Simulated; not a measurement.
# I2C6N2H4, PBE: a self-consistent calculation at fixed positions

Program: an electronic-structure code (development build), plane waves with its own PAW datasets. The cell is strained, with displaced atoms. It was generated, and needn't be a real material.

## Input

Lengths are in Å, energies in eV and positions fractional. Keys for the starting density, mixing and convergence are left out.

```yaml
crystal:
  lattice:
    - [4.212999, -0.003869, -0.015185]
    - [-0.436462, 7.252332, 0.044401]
    - [-1.325401, -3.069344, 7.012734]
  atoms:
    - { symbol: I, position: [0.826327, 0.289048, 0.684622] }
    - { symbol: I, position: [0.161981, 0.715781, 0.311245] }
    - { symbol: C, position: [0.972472, 0.446094, 0.545711] }
    - { symbol: C, position: [0.043809, 0.551104, 0.452833] }
    - { symbol: "N", position: [0.628407, 0.07372, 0.880495] }
    - { symbol: "N", position: [0.385921, 0.923224, 0.112957] }
    - { symbol: C, position: [0.613443, 0.878391, 0.8488] }
    - { symbol: C, position: [0.410038, 0.117815, 0.155819] }
    - { symbol: H, position: [0.693017, 0.785743, 0.723353] }
    - { symbol: H, position: [0.322575, 0.211088, 0.271748] }
    - { symbol: C, position: [0.491201, 0.814641, 0.962129] }
    - { symbol: C, position: [0.510578, 0.196023, 0.039655] }
    - { symbol: H, position: [0.490406, 0.659339, 0.931912] }
    - { symbol: H, position: [0.503172, 0.347532, 0.075668] }
kpoints:
  mp_grid: { grid: [5, 3, 3], shift: [0.0, 0.5, 0.5] }
magnetization:
  spin_polarized: false
scf:
  occupations: { method: fermi_dirac }
  lower_state_search: "off"
hamiltonian:
  pseudopotentials: { kind: paw }
  xc: pbe
basis:
  ecutwfc: 420
```

## Result

- Free energy: -17357.8149 eV per cell, -1239.8439 eV per atom (its zero depends on the PAW datasets)
- Energy extrapolated to zero smearing: -17357.8149 eV per cell
- Valence electrons: 72
- k-points at the start of the run: 23
- Spin: not polarised

Electrons near each atom are the smooth valence density's integral over a sphere (radii in Å: I 1.40, C 1.06, N 1.02, H 0.66). The spheres may overlap, only waves up to 11 Å⁻¹ are summed, and the values aren't ionic charges.

| Atom | Electrons |
|---|---|
| I 1 | 15.18 |
| I 2 | 15.16 |
| C 3 | 4.23 |
| C 4 | 4.21 |
| N 5 | 5.34 |
| N 6 | 5.56 |
| C 7 | 5.04 |
| C 8 | 5.05 |
| H 9 | 0.88 |
| H 10 | 0.93 |
| C 11 | 5.15 |
| C 12 | 4.82 |
| H 13 | 0.92 |
| H 14 | 0.95 |

Long-wave Fourier components of the smooth valence density, as the integral over the cell of the density times exp(-iG·r), in electrons:

| h k l | d, Å | Re | Im |
|---|---|---|---|
| 0 0 1 | 7.026 | 0.49 | -0.17 |
| 0 1 0 | 6.660 | 1.68 | 0.12 |
| 0 1 -1 | 6.216 | -2.75 | 0.72 |
| 1 0 0 | 4.109 | -0.36 | 0.78 |
| 0 1 1 | 4.092 | 35.3 | 0.27 |
| 1 0 -1 | 3.930 | 3.93 | 0.49 |
| 0 1 -2 | 3.787 | 20.2 | -0.71 |
| 1 -1 0 | 3.737 | -36.9 | -0.43 |
| 0 2 -1 | 3.613 | 14.7 | -0.45 |
| 1 1 -1 | 3.524 | -20.4 | -0.29 |
| 0 0 2 | 3.513 | -8.34 | -0.42 |
| 1 -1 1 | 3.339 | -8.03 | 0.59 |
| 0 2 0 | 3.330 | -16.6 | 0.98 |
| 1 1 0 | 3.298 | 2.18 | 0.97 |

This state isn't known to be the ground state.
